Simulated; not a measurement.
# Rh3S4Pr4, r2SCAN: a self-consistent calculation at fixed positions

Program: an electronic-structure code (development build), plane waves with its own PAW datasets. The cell is a crystal's, with a point defect. It was generated, and needn't be a real material.

## Input

Lengths are in Å, energies in eV and positions fractional. Keys for the starting density, mixing and convergence are left out.

```yaml
crystal:
  lattice:
    - [7.407617, -0.022886, 0.028938]
    - [-0.013193, 4.250797, -0.009779]
    - [0.034867, -0.02044, 8.926178]
  atoms:
    - { symbol: Rh, position: [0.251128, 0.257754, 0.373613] }
    - { symbol: Rh, position: [0.249568, 0.707014, 0.851842] }
    - { symbol: Rh, position: [0.761782, 0.73007, 0.620623] }
    - { symbol: S, position: [0.144519, 0.206301, 0.062259] }
    - { symbol: S, position: [0.399587, 0.743562, 0.558187] }
    - { symbol: S, position: [0.617545, 0.255689, 0.458696] }
    - { symbol: S, position: [0.880316, 0.789717, 0.947482] }
    - { symbol: Pr, position: [0.035922, 0.290103, 0.686291] }
    - { symbol: Pr, position: [0.484878, 0.790977, 0.169875] }
    - { symbol: Pr, position: [0.541332, 0.234354, 0.823991] }
    - { symbol: Pr, position: [0.940787, 0.730542, 0.330012] }
kpoints:
  mp_grid: { grid: [3, 4, 2], shift: [0.5, 0.0, 0.5] }
magnetization:
  spin_polarized: false
scf:
  occupations: { method: fermi_dirac, width: 0.107 }
  lower_state_search: standard
hamiltonian:
  pseudopotentials: { kind: paw }
  xc: r2scan
basis:
  ecutwfc: 500
```

## Result

- Free energy: -50665.2769 eV per cell, -4605.9343 eV per atom (its zero depends on the PAW datasets)
- Energy extrapolated to zero smearing: -50664.5241 eV per cell
- Valence electrons: 127
- k-points at the start of the run: 12
- Spin: not polarised

Electrons near each atom are the smooth valence density's integral over a sphere (radii in Å: Rh 1.40, S 1.32, Pr 1.40). The spheres may overlap, only waves up to 11 Å⁻¹ are summed, and the values aren't ionic charges.

| Atom | Electrons |
|---|---|
| Rh 1 | 16.00 |
| Rh 2 | 16.10 |
| Rh 3 | 16.15 |
| S 4 | 5.09 |
| S 5 | 5.13 |
| S 6 | 5.18 |
| S 7 | 5.13 |
| Pr 8 | 10.39 |
| Pr 9 | 10.31 |
| Pr 10 | 10.33 |
| Pr 11 | 10.32 |

Long-wave Fourier components of the smooth valence density, as its integral over the cell times exp(-iG·r), in electrons:

| h k l | d, Å | Re | Im |
|---|---|---|---|
| 0 0 1 | 8.926 | -12.8 | 13.5 |
| 1 0 0 | 7.407 | -0.45 | -12.6 |
| 1 0 1 | 5.722 | -12.4 | -9.04 |
| 1 0 -1 | 5.678 | 2.75 | -11.5 |
| 0 0 2 | 4.463 | -10.3 | 12.8 |
| 0 1 0 | 4.251 | -4.36 | 12.8 |
| 0 1 -1 | 3.845 | 10.5 | 12.2 |
| 1 0 2 | 3.836 | 24.5 | 4.92 |
| 0 1 1 | 3.831 | -2.56 | 1.21 |
| 1 0 -2 | 3.810 | -26.8 | 3.49 |
| 2 0 0 | 3.704 | -11.7 | 1.68 |
| 1 -1 0 | 3.697 | 11.2 | 1.29 |
| 1 1 0 | 3.677 | -18.7 | 3.36 |
| 2 0 1 | 3.430 | 14.3 | -10.6 |

This state isn't known to be the ground state.
